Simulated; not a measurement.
# Si2NdNi2, PBE: a self-consistent calculation at fixed positions

Program: an electronic-structure code (development build), plane waves with its own PAW datasets. The cell is strained, with displaced atoms. It was generated, and needn't be a real material.

## Input

Lengths are in Å, energies in eV and positions fractional. Keys for the starting density, mixing and convergence are left out.

```yaml
crystal:
  lattice:
    - [-0.014802, 3.950821, 0.088776]
    - [3.975006, -0.014802, -0.075348]
    - [2.06992, 1.862186, -4.878388]
  atoms:
    - { symbol: Si, position: [0.360539, 0.340952, 0.288474] }
    - { symbol: Si, position: [0.66604, 0.604246, 0.762694] }
    - { symbol: Nd, position: [0.989939, 0.996542, 0.956565] }
    - { symbol: Ni, position: [0.216662, 0.738825, 0.532847] }
    - { symbol: Ni, position: [0.679019, 0.256019, 0.504726] }
kpoints:
  mp_grid: { grid: [5, 5, 4], shift: [0.5, 0.5, 0.0] }
magnetization:
  spin_polarized: false
scf:
  occupations: { method: fermi_dirac }
  lower_state_search: "off"
hamiltonian:
  pseudopotentials: { kind: paw }
  xc: pbe
basis:
  ecutwfc: 420
```

## Result

- Free energy: -20282.9982 eV per cell, -4056.5996 eV per atom (its zero depends on the PAW datasets)
- Energy extrapolated to zero smearing: -20282.7080 eV per cell
- Valence electrons: 58
- k-points at the start of the run: 51
- Spin: not polarised

Electrons near each atom are the smooth valence density's integral over a sphere (radii in Å: Si 1.40, Nd 1.40, Ni 1.38). The spheres may overlap, only waves up to 11 Å⁻¹ are summed, and the values aren't ionic charges.

| Atom | Electrons |
|---|---|
| Si 1 | 4.07 |
| Si 2 | 3.92 |
| Nd 3 | 11.64 |
| Ni 4 | 18.16 |
| Ni 5 | 18.17 |

Long-wave Fourier components of the smooth valence density, as its integral over the cell times exp(-iG·r), in electrons:

| h k l | d, Å | Re | Im |
|---|---|---|---|
| 0 0 1 | 4.879 | -22.4 | 6.61 |
| 0 1 1 | 3.728 | 4.48 | 2.51 |
| 1 0 0 | 3.717 | 2.90 | -0.39 |
| 0 1 0 | 3.633 | 4.22 | -0.24 |
| 1 0 1 | 3.605 | 11.0 | 4.61 |
| 1 -1 0 | 2.809 | -17.1 | -8.28 |
| 1 1 1 | 2.792 | -18.1 | -3.97 |
| 1 0 -1 | 2.566 | 6.84 | -0.70 |
| 0 1 2 | 2.564 | 8.35 | 1.97 |
| 1 -1 -1 | 2.497 | 26.8 | 9.19 |
| 0 1 -1 | 2.472 | 8.92 | -0.45 |
| 1 0 2 | 2.458 | -2.56 | 1.76 |
| 0 0 2 | 2.439 | 26.2 | -2.74 |
| 1 1 0 | 2.428 | 27.1 | 8.55 |

This state isn't known to be the ground state.
